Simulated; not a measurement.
# Ba2WNiO6, a composed functional: a self-consistent calculation at fixed positions

Program: an electronic-structure code (development build), plane waves with its own PAW datasets. The cell is strained, with displaced atoms. It was generated, and needn't be a real material.

## Input

Lengths are in Å, energies in eV and positions fractional. Keys for the starting density, mixing and convergence are left out.

```yaml
crystal:
  lattice:
    - [-0.068658, 4.065938, 3.957647]
    - [3.982345, 0.050691, 3.838298]
    - [3.975928, 3.940173, 0.057108]
  atoms:
    - { symbol: Ba, position: [0.248285, 0.265538, 0.243336] }
    - { symbol: Ba, position: [0.748579, 0.748639, 0.752172] }
    - { symbol: W, position: [0.981327, 0.008409, 0.010798] }
    - { symbol: Ni, position: [0.482604, 0.508252, 0.529026] }
    - { symbol: O, position: [0.746657, 0.2491, 0.25418] }
    - { symbol: O, position: [0.248498, 0.768304, 0.220463] }
    - { symbol: O, position: [0.236, 0.761785, 0.769213] }
    - { symbol: O, position: [0.746417, 0.251549, 0.760939] }
    - { symbol: O, position: [0.22558, 0.248639, 0.75267] }
    - { symbol: O, position: [0.724691, 0.743078, 0.270146] }
kpoints:
  mp_grid: { grid: [2, 2, 2], shift: [0, 0, 0] }
magnetization:
  spin_polarized: false
scf:
  occupations: { method: fermi_dirac, width: 0.0104 }
hamiltonian:
  pseudopotentials: { kind: paw }
  xc:
    exchange: pbe
    correlation: pbe
    exx: { coeff: 0.346, omega: 0.152 }
basis:
  ecutwfc: 420
```

## Result

The hybrid ran on the mesh above. Its free energy and density were then corrected to a 4×4×4 mesh, by adding the change that a PBE run showed between the two meshes.

- Free energy: -31545.4393 eV per cell, -3154.5439 eV per atom (its zero depends on the PAW datasets)
- Valence electrons: 88
- k-points at the start of the run: 8
- Spin: not polarised

Electrons near each atom are the smooth valence density's integral over a sphere (radii in Å: Ba 1.40, W 1.40, Ni 1.38, O 0.95). The spheres may overlap, only waves up to 11 Å⁻¹ are summed, and the values aren't ionic charges.

| Atom | Electrons |
|---|---|
| Ba 1 | 7.45 |
| Ba 2 | 7.43 |
| W 3 | 13.32 |
| Ni 4 | 18.05 |
| O 5 | 5.79 |
| O 6 | 5.80 |
| O 7 | 5.82 |
| O 8 | 5.83 |
| O 9 | 5.84 |
| O 10 | 5.79 |

Long-wave Fourier components of the smooth valence density, as its integral over the cell times exp(-iG·r), in electrons:

| h k l | d, Å | Re | Im |
|---|---|---|---|
| 1 0 0 | 4.685 | -5.28 | -0.53 |
| 1 1 1 | 4.579 | -3.52 | 1.94 |
| 0 1 0 | 4.497 | -5.48 | 0.29 |
| 0 0 1 | 4.489 | -3.82 | 2.22 |
| 0 1 1 | 4.013 | 23.5 | -3.66 |
| 1 0 1 | 3.974 | 23.9 | -0.98 |
| 1 1 0 | 3.866 | 24.1 | -0.38 |
| 1 -1 0 | 2.850 | 16.8 | 3.24 |
| 2 1 1 | 2.835 | 17.4 | -2.10 |
| 1 0 -1 | 2.805 | 16.5 | 1.48 |
| 1 1 2 | 2.798 | 16.3 | -3.60 |
| 1 2 1 | 2.763 | 16.5 | -3.91 |
| 0 1 -1 | 2.711 | 16.3 | 1.94 |
| 1 -1 -1 | 2.442 | -8.08 | -3.01 |

This state isn't known to be the ground state.
